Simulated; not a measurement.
# Te8Ce4, PBE +U: a self-consistent calculation at fixed positions

Program: an electronic-structure code (development build), plane waves with its own PAW datasets. The cell matches entry 9008336 of the Crystallography Open Database, at 0.994 times its volume per atom.

## Input

Lengths are in Å, energies in eV and positions fractional. Keys for the starting density, mixing and convergence are left out.

```yaml
crystal:
  lattice:
    - [4.51104516, 0.0, 9.10193182]
    - [0.0, 4.51104516, 0.0]
    - [4.51104516, 0.0, -9.10193182]
  atoms:
    - { symbol: Te, position: [0.0, 0.0, 0.0], spin: 0.0 }
    - { symbol: Te, position: [0.5, 0.0, 0.5], spin: 0.0 }
    - { symbol: Te, position: [0.25, 0.5, 0.25], spin: 0.0 }
    - { symbol: Te, position: [0.75, 0.5, 0.75], spin: 0.0 }
    - { symbol: Te, position: [0.0625, 0.0, 0.4375], spin: 0.0 }
    - { symbol: Te, position: [0.5625, 0.0, 0.9375], spin: 0.0 }
    - { symbol: Te, position: [0.1875, 0.5, 0.8125], spin: 0.0 }
    - { symbol: Te, position: [0.6875, 0.5, 0.3125], spin: 0.0 }
    - { symbol: Ce, position: [0.38, 0.0, 0.12], spin: 1.0 }
    - { symbol: Ce, position: [0.88, 0.0, 0.62], spin: -1.0 }
    - { symbol: Ce, position: [0.37, 0.5, 0.63], spin: 1.0 }
    - { symbol: Ce, position: [0.87, 0.5, 0.13], spin: -1.0 }
kpoints:
  mp_grid: { grid: [3, 4, 3], shift: [0.5, 0.5, 0.5] }
magnetization:
  spin_polarized: true
scf:
  occupations: { method: fermi_dirac }
hamiltonian:
  pseudopotentials: { kind: paw }
  xc: pbe
  hubbard:
    projectors: all-electron-ortho-atomic
    sites: [{ species: Ce, l: f, u_eff: 3.75 }]
basis:
  ecutwfc: 420
```

## Result

- Free energy: -82154.7803 eV per cell, -6846.2317 eV per atom (its zero depends on the PAW datasets)
- Energy extrapolated to zero smearing: -82154.7079 eV per cell
- Valence electrons: 176
- k-points at the start of the run: 18 (the crystal's symmetry wasn't imposed)
- Spin: collinear
- Total spin moment of the cell: about 0.0 μB

Electrons near each atom are the smooth valence density's integral over a sphere (radii in Å: Te 1.40, Ce 1.40). The spheres may overlap, only waves up to 11 Å⁻¹ are summed, and the values aren't ionic charges. The spin moments are the program's own, from other spheres that don't overlap.

| Atom | Electrons | Spin moment, μB |
|---|---|---|
| Te 1 | 14.14 | 0.00 |
| Te 2 | 14.14 | 0.00 |
| Te 3 | 14.14 | 0.00 |
| Te 4 | 14.14 | 0.00 |
| Te 5 | 14.16 | 0.00 |
| Te 6 | 14.16 | 0.00 |
| Te 7 | 14.16 | 0.00 |
| Te 8 | 14.16 | 0.00 |
| Ce 9 | 9.25 | 1.00 |
| Ce 10 | 9.25 | -1.00 |
| Ce 11 | 9.25 | 1.00 |
| Ce 12 | 9.25 | -1.00 |

Long-wave Fourier components of the smooth valence density, as its integral over the cell times exp(-iG·r), in electrons:

| h k l | d, Å | Re | Im |
|---|---|---|---|
| 1 0 -1 | 9.102 | 14.6 | 0.00 |
| 2 0 -2 | 4.551 | 19.5 | 0.00 |
| 0 0 2 | 4.042 | 0.00 | 6.25 |
| 1 1 -1 | 4.042 | 0.00 | 6.25 |
| 1 -1 -1 | 4.042 | 0.00 | 6.25 |
| 2 0 0 | 4.042 | 0.00 | -6.25 |
| 1 0 -3 | 3.204 | 0.00 | 37.4 |
| 2 1 -2 | 3.204 | 0.00 | -37.4 |
| 2 -1 -2 | 3.204 | 0.00 | -37.4 |
| 3 0 -1 | 3.204 | 0.00 | 37.4 |
| 1 1 1 | 3.190 | -20.2 | 0.00 |
| 1 -1 1 | 3.190 | -20.2 | 0.00 |
| 3 0 -3 | 3.034 | 67.8 | 0.00 |
| 0 1 2 | 3.010 | 65.5 | 0.00 |

This state isn't known to be the ground state. An open f shell has many self-consistent states, and a run often ends in a higher one.
